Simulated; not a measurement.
# Bi2K6, PBE: a self-consistent calculation at fixed positions

Program: an electronic-structure code (development build), plane waves with its own PAW datasets. The cell matches entry 1010295 of the Crystallography Open Database, at 1.020 times its volume per atom.

## Input

Lengths are in Å, energies in eV and positions fractional. Keys for the starting density, mixing and convergence are left out.

```yaml
crystal:
  lattice:
    - [3.109281, 5.385428, 0.0]
    - [-3.109281, 5.385428, 0.0]
    - [0.0, 0.0, 11.004781]
  atoms:
    - { symbol: Bi, position: [0.3333, 0.3334, 0.25] }
    - { symbol: Bi, position: [0.6666, 0.6667, 0.75] }
    - { symbol: K, position: [0.0, 0.0, 0.25] }
    - { symbol: K, position: [0.0, 0.0, 0.75] }
    - { symbol: K, position: [0.3333, 0.3334, 0.583] }
    - { symbol: K, position: [0.6666, 0.6667, 0.083] }
    - { symbol: K, position: [0.3333, 0.3334, 0.917] }
    - { symbol: K, position: [0.6667, 0.6667, 0.417] }
kpoints:
  mp_grid: { grid: [4, 4, 2], shift: [0.0, 0.0, 0.5] }
magnetization:
  spin_polarized: false
scf:
  occupations: { method: fermi_dirac }
  lower_state_search: "off"
hamiltonian:
  pseudopotentials: { kind: paw }
  xc: pbe
basis:
  ecutwfc: 420
```

## Result

- Free energy: -34022.8990 eV per cell, -4252.8624 eV per atom (its zero depends on the PAW datasets)
- Energy extrapolated to zero smearing: -34022.8886 eV per cell
- Valence electrons: 84
- k-points at the start of the run: 16
- Spin: not polarised

Electrons near each atom are the smooth valence density's integral over a sphere (radii in Å: Bi 1.40, K 1.40). The spheres may overlap, only waves up to 11 Å⁻¹ are summed, and the values aren't ionic charges.

| Atom | Electrons |
|---|---|
| Bi 1 | 12.87 |
| Bi 2 | 12.87 |
| K 3 | 7.84 |
| K 4 | 7.84 |
| K 5 | 7.82 |
| K 6 | 7.82 |
| K 7 | 7.82 |
| K 8 | 7.82 |

Long-wave Fourier components of the smooth valence density, as its integral over the cell times exp(-iG·r), in electrons:

| h k l | d, Å | Re | Im |
|---|---|---|---|
| 0 0 2 | 5.502 | -24.9 | 0.00 |
| 0 1 0 | 5.385 | -12.4 | 0.01 |
| 1 0 0 | 5.385 | -12.4 | -0.01 |
| 1 1 0 | 5.385 | -12.4 | 0.00 |
| 0 1 1 | 4.837 | -8.44 | 0.00 |
| 0 1 -1 | 4.837 | 8.44 | 0.00 |
| 1 0 1 | 4.837 | -8.44 | -0.01 |
| 1 0 -1 | 4.837 | 8.44 | 0.00 |
| 1 1 1 | 4.837 | 8.45 | 0.00 |
| 1 1 -1 | 4.837 | -8.44 | 0.00 |
| 0 1 2 | 3.849 | -8.34 | 0.00 |
| 0 1 -2 | 3.849 | -8.34 | 0.00 |
| 1 0 2 | 3.849 | -8.34 | 0.00 |
| 1 0 -2 | 3.849 | -8.34 | 0.00 |

This state isn't known to be the ground state.
